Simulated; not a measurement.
# BaAg2S2, r2SCAN: a self-consistent calculation at fixed positions

Program: an electronic-structure code (development build), plane waves with its own PAW datasets. The cell matches entry 1509711 of the Crystallography Open Database, at 1.049 times its volume per atom.

## Input

Lengths are in Å, energies in eV and positions fractional. Keys for the starting density, mixing and convergence are left out.

```yaml
crystal:
  lattice:
    - [4.456319, 0.0, 0.0]
    - [-2.22816, 3.859288, 0.0]
    - [0.0, 0.0, 7.309339]
  atoms:
    - { symbol: Ba, position: [0.0, 0.0, 0.0] }
    - { symbol: Ag, position: [0.3333, 0.6667, 0.6225] }
    - { symbol: Ag, position: [0.6667, 0.3333, 0.3775] }
    - { symbol: S, position: [0.3333, 0.6667, 0.2529] }
    - { symbol: S, position: [0.6667, 0.3333, 0.7471] }
kpoints:
  mp_grid: { grid: [5, 5, 3], shift: [0.0, 0.0, 0.5] }
magnetization:
  spin_polarized: false
scf:
  occupations: { method: methfessel_paxton, width: 0.0879 }
  lower_state_search: "off"
hamiltonian:
  pseudopotentials: { kind: paw }
  xc: r2scan
basis:
  ecutwfc: 500
```

## Result

- Free energy: -22989.2005 eV per cell, -4597.8401 eV per atom (its zero depends on the PAW datasets)
- Energy extrapolated to zero smearing: -22989.2005 eV per cell
- Valence electrons: 60
- k-points at the start of the run: 24
- Spin: not polarised

Electrons near each atom are the smooth valence density's integral over a sphere (radii in Å: Ba 1.40, Ag 1.40, S 1.32). The spheres may overlap, only waves up to 11 Å⁻¹ are summed, and the values aren't ionic charges.

| Atom | Electrons |
|---|---|
| Ba 1 | 7.36 |
| Ag 2 | 17.94 |
| Ag 3 | 17.94 |
| S 4 | 5.31 |
| S 5 | 5.31 |

Long-wave Fourier components of the smooth valence density, as its integral over the cell times exp(-iG·r), in electrons:

| h k l | d, Å | Re | Im |
|---|---|---|---|
| 0 0 1 | 7.309 | -17.4 | 0.00 |
| 1 0 0 | 3.859 | -13.4 | 0.00 |
| 0 1 0 | 3.859 | -13.4 | 0.00 |
| 1 -1 0 | 3.859 | -13.5 | 0.00 |
| 0 0 2 | 3.655 | -1.57 | 0.00 |
| 1 0 1 | 3.413 | 25.1 | 0.00 |
| 1 0 -1 | 3.413 | 3.15 | 0.00 |
| 0 1 1 | 3.413 | 3.15 | 0.00 |
| 0 1 -1 | 3.413 | 25.1 | 0.00 |
| 1 -1 1 | 3.413 | 3.17 | 0.00 |
| 1 -1 -1 | 3.413 | 25.1 | 0.00 |
| 0 1 2 | 2.654 | 24.3 | 0.00 |
| 0 1 -2 | 2.654 | -15.5 | 0.00 |
| 1 0 2 | 2.654 | -15.5 | 0.00 |

This state isn't known to be the ground state.
